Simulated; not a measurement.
# TbIn, a composed functional: a self-consistent calculation at fixed positions

Program: an electronic-structure code (development build), plane waves with its own PAW datasets. The cell is a known structure type with other elements put in, then strained and with its atoms displaced. It was generated, and needn't be a real material.

## Input

Lengths are in Å, energies in eV and positions fractional. Keys for the starting density, mixing and convergence are left out.

```yaml
crystal:
  lattice:
    - [0.009073, 3.079557, 3.083514]
    - [3.042005, 0.069313, 3.023274]
    - [3.067615, 3.044928, 0.043702]
  atoms:
    - { symbol: Tb, position: [0.493334, 0.477965, 0.479066] }
    - { symbol: In, position: [0.000707, 0.946827, 0.98962] }
kpoints:
  mp_grid: { grid: [5, 5, 5], shift: [0.0, 0.5, 0.5] }
magnetization:
  spin_polarized: false
scf:
  occupations: { method: fermi_dirac }
  lower_state_search: standard
hamiltonian:
  pseudopotentials: { kind: paw }
  xc: { exchange: r2scan, correlation: pbe }
basis:
  ecutwfc: 500
```

## Result

- Free energy: -15561.5945 eV per cell, -7780.7973 eV per atom (its zero depends on the PAW datasets)
- Energy extrapolated to zero smearing: -15561.5161 eV per cell
- Valence electrons: 32
- k-points at the start of the run: 63
- Spin: not polarised

Electrons near each atom are the smooth valence density's integral over a sphere (radii in Å: Tb 1.40, In 1.40). The spheres may overlap, only waves up to 11 Å⁻¹ are summed, and the values aren't ionic charges.

| Atom | Electrons |
|---|---|
| Tb 1 | 16.79 |
| In 2 | 11.63 |

Long-wave Fourier components of the smooth valence density, as its integral over the cell times exp(-iG·r), in electrons:

| h k l | d, Å | Re | Im |
|---|---|---|---|
| 1 1 1 | 3.553 | -4.37 | -0.65 |
| 1 0 0 | 3.539 | -4.27 | -0.58 |
| 0 0 1 | 3.485 | -4.16 | -1.12 |
| 0 1 0 | 3.446 | -4.57 | 1.04 |
| 0 1 1 | 3.050 | 18.2 | 6.09 |
| 1 1 0 | 3.030 | 18.6 | 4.54 |
| 1 0 1 | 3.026 | 18.9 | 2.44 |
| 2 1 1 | 2.179 | 12.9 | 4.99 |
| 1 1 2 | 2.161 | 12.4 | 5.98 |
| 1 0 -1 | 2.156 | 13.7 | -1.13 |
| 1 2 1 | 2.143 | 11.5 | 7.13 |
| 1 -1 0 | 2.136 | 13.3 | -2.53 |
| 0 1 -1 | 2.105 | 13.2 | 1.41 |
| 2 1 2 | 1.849 | -2.37 | -1.38 |

This state isn't known to be the ground state.
